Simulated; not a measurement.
# SnSe4Co2Hg, r2SCAN: a self-consistent calculation at fixed positions

Program: an electronic-structure code (development build), plane waves with its own PAW datasets. The cell is a known structure type with other elements put in, at an estimated volume. It was generated, and needn't be a real material.

## Input

Lengths are in Å, energies in eV and positions fractional. Keys for the starting density, mixing and convergence are left out.

```yaml
crystal:
  lattice:
    - [0.0, 5.789819, 0.0]
    - [5.789819, 0.0, 0.0]
    - [2.894909, 2.894909, -5.67077]
  atoms:
    - { symbol: Sn, position: [0.5, 0.5, 0.0] }
    - { symbol: Se, position: [0.3973, 0.3973, 0.7236] }
    - { symbol: Se, position: [0.6027, 0.1209, 0.2764] }
    - { symbol: Se, position: [0.8791, 0.8791, 0.7236] }
    - { symbol: Se, position: [0.1209, 0.6027, 0.2764] }
    - { symbol: Co, position: [0.75, 0.25, 0.5] }
    - { symbol: Co, position: [0.25, 0.75, 0.5] }
    - { symbol: Hg, position: [0.0, 0.0, 0.0] }
kpoints:
  mp_grid: { grid: [4, 4, 3], shift: [0.5, 0.5, 0.0] }
magnetization:
  spin_polarized: false
scf:
  occupations: { method: fermi_dirac }
  lower_state_search: "off"
hamiltonian:
  pseudopotentials: { kind: paw }
  xc: r2scan
basis:
  ecutwfc: 500
```

## Result

- Free energy: -52041.5666 eV per cell, -6505.1958 eV per atom (its zero depends on the PAW datasets)
- Energy extrapolated to zero smearing: -52041.4366 eV per cell
- Valence electrons: 132
- k-points at the start of the run: 16
- Spin: not polarised

Electrons near each atom are the smooth valence density's integral over a sphere (radii in Å: Sn 1.40, Se 1.40, Co 1.39, Hg 1.40). The spheres may overlap, only waves up to 11 Å⁻¹ are summed, and the values aren't ionic charges.

| Atom | Electrons |
|---|---|
| Sn 1 | 12.38 |
| Se 2 | 15.15 |
| Se 3 | 15.15 |
| Se 4 | 15.15 |
| Se 5 | 15.15 |
| Co 6 | 16.53 |
| Co 7 | 16.53 |
| Hg 8 | 18.64 |

Long-wave Fourier components of the smooth valence density, as its integral over the cell times exp(-iG·r), in electrons:

| h k l | d, Å | Re | Im |
|---|---|---|---|
| 0 0 1 | 5.671 | -11.5 | 0.00 |
| 0 1 1 | 5.157 | 3.56 | 0.00 |
| 0 1 0 | 5.157 | 3.56 | 0.00 |
| 1 0 0 | 5.157 | 3.56 | 0.00 |
| 1 0 1 | 5.157 | 3.56 | 0.00 |
| 1 1 1 | 4.094 | -3.17 | 0.00 |
| 1 -1 0 | 4.094 | -3.17 | 0.00 |
| 1 -1 -1 | 3.319 | 48.7 | -45.4 |
| 1 -1 1 | 3.319 | 48.7 | 45.4 |
| 1 1 0 | 3.319 | 48.7 | 45.4 |
| 1 1 2 | 3.319 | 48.7 | -45.4 |
| 0 1 2 | 3.166 | 6.84 | 0.00 |
| 1 0 2 | 3.166 | 6.84 | 0.00 |
| 1 0 -1 | 3.166 | 6.84 | 0.00 |

This state isn't known to be the ground state.
